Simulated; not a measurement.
# SiSnLu2Au2, PBE: a self-consistent calculation at fixed positions

Program: an electronic-structure code (development build), plane waves with its own PAW datasets. The cell is a crystal's, with a point defect. It was generated, and needn't be a real material.

## Input

Lengths are in Å, energies in eV and positions fractional. Keys for the starting density, mixing and convergence are left out.

```yaml
crystal:
  lattice:
    - [-3.22474, 0.036028, 3.226322]
    - [3.233396, 0.02643, 3.234978]
    - [-0.009597, 6.550656, 0.062458]
  atoms:
    - { symbol: Si, position: [0.018153, 0.997589, 0.965684] }
    - { symbol: Sn, position: [0.536192, 0.477579, 0.500082] }
    - { symbol: Lu, position: [0.982741, 0.980018, 0.458917] }
    - { symbol: Lu, position: [0.482642, 0.525412, 0.020557] }
    - { symbol: Au, position: [0.95136, 0.500199, 0.305659] }
    - { symbol: Au, position: [0.521263, 0.03222, 0.755458] }
kpoints:
  mp_grid: { grid: [4, 4, 3], shift: [0.5, 0.5, 0.0] }
magnetization:
  spin_polarized: false
scf:
  occupations: { method: fermi_dirac }
  lower_state_search: "off"
hamiltonian:
  pseudopotentials: { kind: paw }
  xc: pbe
basis:
  ecutwfc: 420
```

## Result

- Free energy: -62424.6746 eV per cell, -10404.1124 eV per atom (its zero depends on the PAW datasets)
- Energy extrapolated to zero smearing: -62424.6566 eV per cell
- Valence electrons: 106
- k-points at the start of the run: 24
- Spin: not polarised

Electrons near each atom are the smooth valence density's integral over a sphere (radii in Å: Si 1.40, Sn 1.40, Lu 1.40, Au 1.40). The spheres may overlap, only waves up to 11 Å⁻¹ are summed, and the values aren't ionic charges.

| Atom | Electrons |
|---|---|
| Si 1 | 3.09 |
| Sn 2 | 12.71 |
| Lu 3 | 23.15 |
| Lu 4 | 22.83 |
| Au 5 | 18.42 |
| Au 6 | 18.05 |

Long-wave Fourier components of the smooth valence density, as its integral over the cell times exp(-iG·r), in electrons:

| h k l | d, Å | Re | Im |
|---|---|---|---|
| 0 0 1 | 6.550 | -13.9 | -6.99 |
| 0 1 0 | 4.574 | -8.52 | 1.37 |
| 1 0 0 | 4.561 | -8.70 | 8.78 |
| 1 0 1 | 3.771 | -28.9 | -36.1 |
| 0 1 1 | 3.770 | -16.9 | 26.5 |
| 0 1 -1 | 3.730 | -24.5 | -22.3 |
| 1 0 -1 | 3.716 | -33.5 | 20.2 |
| 0 0 2 | 3.275 | 20.9 | 13.8 |
| 1 1 0 | 3.230 | 21.5 | 2.75 |
| 1 -1 0 | 3.229 | 20.2 | -3.46 |
| 1 1 1 | 2.919 | -8.87 | -9.48 |
| 1 -1 1 | 2.900 | -5.30 | 1.16 |
| 1 -1 -1 | 2.893 | -1.40 | 15.9 |
| 1 1 -1 | 2.875 | 3.19 | 3.97 |

This state isn't known to be the ground state.
